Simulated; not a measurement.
# Lu2H6B2, B3LYP5: a self-consistent calculation at fixed positions

Program: an electronic-structure code (development build), plane waves with its own PAW datasets. The cell is a known structure type with other elements put in, at an estimated volume. It was generated, and needn't be a real material.

## Input

Lengths are in Å, energies in eV and positions fractional. Keys for the starting density, mixing and convergence are left out.

```yaml
crystal:
  lattice:
    - [2.428087, 4.205565, 0.0]
    - [-2.428087, 4.205565, 0.0]
    - [-2.428087, 1.401852, 5.338995]
  atoms:
    - { symbol: Lu, position: [0.0, 0.0, 0.0] }
    - { symbol: Lu, position: [0.5, 0.0, 0.5] }
    - { symbol: H, position: [0.9713, 0.7787, 0.75] }
    - { symbol: H, position: [0.25, 0.2213, 0.75] }
    - { symbol: H, position: [0.5287, 0.5, 0.75] }
    - { symbol: H, position: [0.0287, 0.2213, 0.25] }
    - { symbol: H, position: [0.75, 0.7787, 0.25] }
    - { symbol: H, position: [0.4713, 0.5, 0.25] }
    - { symbol: B, position: [0.25, 0.5, 0.75] }
    - { symbol: B, position: [0.75, 0.5, 0.25] }
kpoints:
  mp_grid: { grid: [3, 3, 2], shift: [0, 0, 0] }
magnetization:
  spin_polarized: false
scf:
  occupations: { method: fermi_dirac, width: 0.0324 }
hamiltonian:
  pseudopotentials: { kind: paw }
  xc: b3lyp5
basis:
  ecutwfc: 420
```

## Result

The hybrid ran on the mesh above. Its free energy and density were then corrected to a 5×5×4 mesh, by adding the change that a BLYP run showed between the two meshes.

- Free energy: -29878.8481 eV per cell, -2987.8848 eV per atom (its zero depends on the PAW datasets)
- Valence electrons: 62
- k-points at the start of the run: 8
- Spin: not polarised

Electrons near each atom are the smooth valence density's integral over a sphere (radii in Å: Lu 1.40, H 0.66, B 1.15). The spheres may overlap, only waves up to 11 Å⁻¹ are summed, and the values aren't ionic charges.

| Atom | Electrons |
|---|---|
| Lu 1 | 22.76 |
| Lu 2 | 22.76 |
| H 3 | 0.74 |
| H 4 | 0.74 |
| H 5 | 0.74 |
| H 6 | 0.74 |
| H 7 | 0.74 |
| H 8 | 0.74 |
| B 9 | 2.82 |
| B 10 | 2.82 |

Long-wave Fourier components of the smooth valence density, as its integral over the cell times exp(-iG·r), in electrons:

| h k l | d, Å | Re | Im |
|---|---|---|---|
| 1 1 1 | 3.723 | 33.4 | 0.00 |
| 0 1 0 | 3.723 | 33.5 | 0.00 |
| 1 0 -1 | 3.723 | 33.4 | 0.00 |
| 0 1 2 | 2.900 | 36.8 | 0.00 |
| 1 0 1 | 2.900 | 36.8 | 0.00 |
| 1 1 -1 | 2.900 | 36.8 | 0.00 |
| 0 0 2 | 2.670 | 26.4 | 0.00 |
| 1 2 1 | 2.428 | 30.2 | 0.00 |
| 1 -1 -1 | 2.428 | 30.2 | 0.00 |
| 2 1 0 | 2.428 | 30.2 | 0.00 |
| 1 2 0 | 2.210 | -2.49 | 0.00 |
| 1 2 2 | 2.210 | 2.49 | 0.00 |
| 1 -1 0 | 2.210 | 2.49 | 0.00 |
| 1 -1 -2 | 2.210 | -2.49 | 0.00 |

This state isn't known to be the ground state.
